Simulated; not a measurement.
# TbMn3N, PBE: a self-consistent calculation at fixed positions

Program: an electronic-structure code (development build), plane waves with its own PAW datasets. The cell is a known structure type with other elements put in, then strained and with its atoms displaced. It was generated, and needn't be a real material.

## Input

Lengths are in Å, energies in eV and positions fractional. Keys for the starting density, mixing and convergence are left out.

```yaml
crystal:
  lattice:
    - [4.249178, -0.009304, -0.033815]
    - [-0.009304, 4.263818, -0.010795]
    - [-0.033815, -0.010795, 4.117713]
  atoms:
    - { symbol: Tb, position: [0.021036, 0.979036, 0.971866] }
    - { symbol: Mn, position: [0.927859, 0.487032, 0.500032] }
    - { symbol: Mn, position: [0.486258, 0.995901, 0.504238] }
    - { symbol: Mn, position: [0.493879, 0.49098, 0.000142] }
    - { symbol: "N", position: [0.476646, 0.480092, 0.502549] }
kpoints:
  mp_grid: { grid: [4, 4, 5], shift: [0.5, 0.5, 0.5] }
magnetization:
  spin_polarized: false
scf:
  occupations: { method: fermi_dirac }
  lower_state_search: "off"
hamiltonian:
  pseudopotentials: { kind: paw }
  xc: pbe
basis:
  ecutwfc: 420
```

## Result

- Free energy: -22017.8721 eV per cell, -4403.5744 eV per atom (its zero depends on the PAW datasets)
- Energy extrapolated to zero smearing: -22017.4183 eV per cell
- Valence electrons: 69
- k-points at the start of the run: 40
- Spin: not polarised

Electrons near each atom are the smooth valence density's integral over a sphere (radii in Å: Tb 1.40, Mn 1.40, N 1.02). The spheres may overlap, only waves up to 11 Å⁻¹ are summed, and the values aren't ionic charges.

| Atom | Electrons |
|---|---|
| Tb 1 | 17.01 |
| Mn 2 | 14.62 |
| Mn 3 | 14.50 |
| Mn 4 | 14.58 |
| N 5 | 4.86 |

Long-wave Fourier components of the smooth valence density, as its integral over the cell times exp(-iG·r), in electrons:

| h k l | d, Å | Re | Im |
|---|---|---|---|
| 0 1 0 | 4.264 | -1.89 | 0.01 |
| 1 0 0 | 4.249 | -3.15 | 1.43 |
| 0 0 1 | 4.117 | -2.09 | 2.90 |
| 1 -1 0 | 3.016 | 4.85 | -7.66 |
| 1 1 0 | 3.003 | 5.85 | -4.64 |
| 1 0 -1 | 2.981 | 4.85 | -6.82 |
| 0 1 -1 | 2.970 | 4.37 | -0.35 |
| 0 1 1 | 2.954 | 3.81 | 4.13 |
| 1 0 1 | 2.933 | 5.36 | -3.37 |
| 1 1 -1 | 2.444 | 32.4 | 4.20 |
| 1 -1 -1 | 2.442 | 32.2 | -0.31 |
| 1 -1 1 | 2.424 | 32.9 | 2.54 |
| 1 1 1 | 2.409 | 32.0 | 7.09 |
| 0 2 0 | 2.132 | 34.0 | 5.32 |

This state isn't known to be the ground state.
